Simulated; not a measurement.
# KF3Pd, PBE with spin-orbit coupling: a self-consistent calculation at fixed positions

Program: an electronic-structure code (development build), plane waves with its own PAW datasets. The cell is a crystal's, with a point defect. It was generated, and needn't be a real material.

## Input

Lengths are in Å, energies in eV and positions fractional. Keys for the starting density, mixing and convergence are left out.

```yaml
crystal:
  lattice:
    - [4.059255, 0.026664, 0.012037]
    - [0.026664, 4.067747, -0.053582]
    - [0.012037, -0.053582, 4.262676]
  atoms:
    - { symbol: K, position: [0.99657, 0.996055, 0.996782] }
    - { symbol: F, position: [0.990921, 0.501676, 0.51132] }
    - { symbol: Pd, position: [0.49458, 0.994639, 0.49353], spin: 1, spin_axis: [0.00282, -0.01257, 0.99992] }
    - { symbol: F, position: [0.502142, 0.501296, 0.003914] }
    - { symbol: F, position: [0.500312, 0.501185, 0.507798] }
kpoints:
  mp_grid: { grid: [5, 5, 4], shift: [0.5, 0.5, 0.5] }
magnetization:
  noncollinear: true
  spin_orbit: true
scf:
  occupations: { method: fermi_dirac, width: 0.0364 }
hamiltonian:
  pseudopotentials: { kind: paw_fr }
  xc: pbe
basis:
  ecutwfc: 420
```

## Result

- Free energy: -10933.1450 eV per cell, -2186.6290 eV per atom (its zero depends on the PAW datasets)
- Energy extrapolated to zero smearing: -10933.1385 eV per cell
- Valence electrons: 48
- k-points at the start of the run: 100
- Spin: spinor wavefunctions
- Total spin moment of the cell: about (0.0, 1.4, 0.0) μB

Electrons near each atom are the smooth valence density's integral over a sphere (radii in Å: K 1.40, F 0.96, Pd 1.40). The spheres may overlap, only waves up to 11 Å⁻¹ are summed, and the values aren't ionic charges. The spin moments are the program's own, under a smooth weight round each atom that overlaps its neighbours', so an atom can show some of a neighbour's spin and they needn't add up to the total.

| Atom | Electrons | Spin moment (x, y, z), μB |
|---|---|---|
| K 1 | 7.89 | 0.00, 0.00, 0.00 |
| F 2 | 6.58 | 0.00, 0.32, 0.00 |
| Pd 3 | 17.09 | 0.00, 0.31, 0.00 |
| F 4 | 6.58 | 0.00, 0.29, 0.00 |
| F 5 | 6.62 | 0.00, 0.49, 0.00 |

Long-wave Fourier components of the smooth valence density, as its integral over the cell times exp(-iG·r), in electrons:

| h k l | d, Å | Re | Im |
|---|---|---|---|
| 0 0 1 | 4.261 | -13.8 | 0.14 |
| 0 1 0 | 4.066 | 1.74 | 0.79 |
| 1 0 0 | 4.059 | -13.6 | 0.10 |
| 0 1 -1 | 2.981 | -1.31 | 0.56 |
| 1 0 1 | 2.948 | 10.8 | 1.09 |
| 1 0 -1 | 2.930 | 10.8 | -0.57 |
| 0 1 1 | 2.905 | -1.27 | -1.18 |
| 1 1 0 | 2.892 | -1.22 | -0.95 |
| 1 -1 0 | 2.854 | -1.22 | -0.37 |
| 1 1 -1 | 2.409 | 18.3 | 0.74 |
| 1 -1 1 | 2.396 | 18.2 | 0.50 |
| 1 1 1 | 2.377 | 18.0 | 1.21 |
| 1 -1 -1 | 2.347 | 17.7 | 0.01 |
| 0 0 2 | 2.131 | 23.9 | -0.42 |

This state isn't known to be the ground state.
